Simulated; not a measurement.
# Mo8Te6, PBE: a self-consistent calculation at fixed positions

Program: an electronic-structure code (development build), plane waves with its own PAW datasets. The cell is a slab in vacuum. It was generated, and needn't be a real material.

## Input

Lengths are in Å, energies in eV and positions fractional. Keys for the starting density, mixing and convergence are left out.

```yaml
crystal:
  lattice:
    - [7.39707, 0.0, 0.0]
    - [0.080905, 12.110826, 0.0]
    - [0.0, 0.0, 20.77656129]
  atoms:
    - { symbol: Mo, position: [0.097077, 0.071378, 0.4328536] }
    - { symbol: Mo, position: [0.963437, 0.739319, 0.45392163] }
    - { symbol: Mo, position: [0.220921, 0.352184, 0.47551557] }
    - { symbol: Mo, position: [0.281911, 0.687057, 0.53517164] }
    - { symbol: Mo, position: [0.706149, 0.023211, 0.53408203] }
    - { symbol: Mo, position: [0.61576, 0.610374, 0.45211247] }
    - { symbol: Mo, position: [0.466191, 0.93701, 0.45261251] }
    - { symbol: Mo, position: [0.753466, 0.320381, 0.4742542] }
    - { symbol: Te, position: [0.121554, 0.906926, 0.52792171] }
    - { symbol: Te, position: [0.453088, 0.160539, 0.48738524] }
    - { symbol: Te, position: [0.955351, 0.47844, 0.49546747] }
    - { symbol: Te, position: [0.59649, 0.738359, 0.54782917] }
    - { symbol: Te, position: [0.97093, 0.233986, 0.56029703] }
    - { symbol: Te, position: [0.474844, 0.477107, 0.5671464] }
kpoints:
  mp_grid: { grid: [3, 2, 1], shift: [0.5, 0.0, 0.0] }
magnetization:
  spin_polarized: false
scf:
  occupations: { method: fermi_dirac }
hamiltonian:
  pseudopotentials: { kind: paw }
  xc: pbe
basis:
  ecutwfc: 420
efield:
  axis: 3
  dipole_correction: true
  amplitude: -0.199
```

## Result

- Free energy: -81500.1928 eV per cell, -5821.4423 eV per atom (its zero depends on the PAW datasets)
- Energy extrapolated to zero smearing: -81499.6615 eV per cell
- Valence electrons: 208
- k-points at the start of the run: 4
- Spin: not polarised

Electrons near each atom are the smooth valence density's integral over a sphere (radii in Å: Mo 1.40, Te 1.40). The spheres may overlap, only waves up to 11 Å⁻¹ are summed, and the values aren't ionic charges.

| Atom | Electrons |
|---|---|
| Mo 1 | 12.15 |
| Mo 2 | 12.19 |
| Mo 3 | 12.37 |
| Mo 4 | 12.47 |
| Mo 5 | 12.29 |
| Mo 6 | 12.35 |
| Mo 7 | 12.26 |
| Mo 8 | 12.47 |
| Te 9 | 14.09 |
| Te 10 | 14.13 |
| Te 11 | 14.28 |
| Te 12 | 14.29 |
| Te 13 | 14.06 |
| Te 14 | 13.98 |

Long-wave Fourier components of the smooth valence density, as its integral over the cell times exp(-iG·r), in electrons:

| h k l | d, Å | Re | Im |
|---|---|---|---|
| 0 0 1 | 20.777 | -198 | 2.08 |
| 0 1 0 | 12.111 | -1.48 | 0.08 |
| 0 1 1 | 10.463 | 0.58 | -5.32 |
| 0 1 -1 | 10.463 | 2.41 | 5.41 |
| 0 0 2 | 10.388 | 169 | -3.46 |
| 0 1 2 | 7.885 | 0.71 | 8.17 |
| 0 1 -2 | 7.885 | -3.86 | -9.15 |
| 1 0 0 | 7.397 | -3.95 | -0.32 |
| 1 0 1 | 6.968 | 2.51 | -4.30 |
| 1 0 -1 | 6.968 | 4.64 | 4.78 |
| 0 0 3 | 6.926 | -128 | 3.66 |
| 1 1 0 | 6.332 | 4.98 | -23.8 |
| 1 -1 0 | 6.294 | 3.33 | 5.52 |
| 1 1 1 | 6.056 | -5.05 | 32.8 |

This state isn't known to be the ground state.
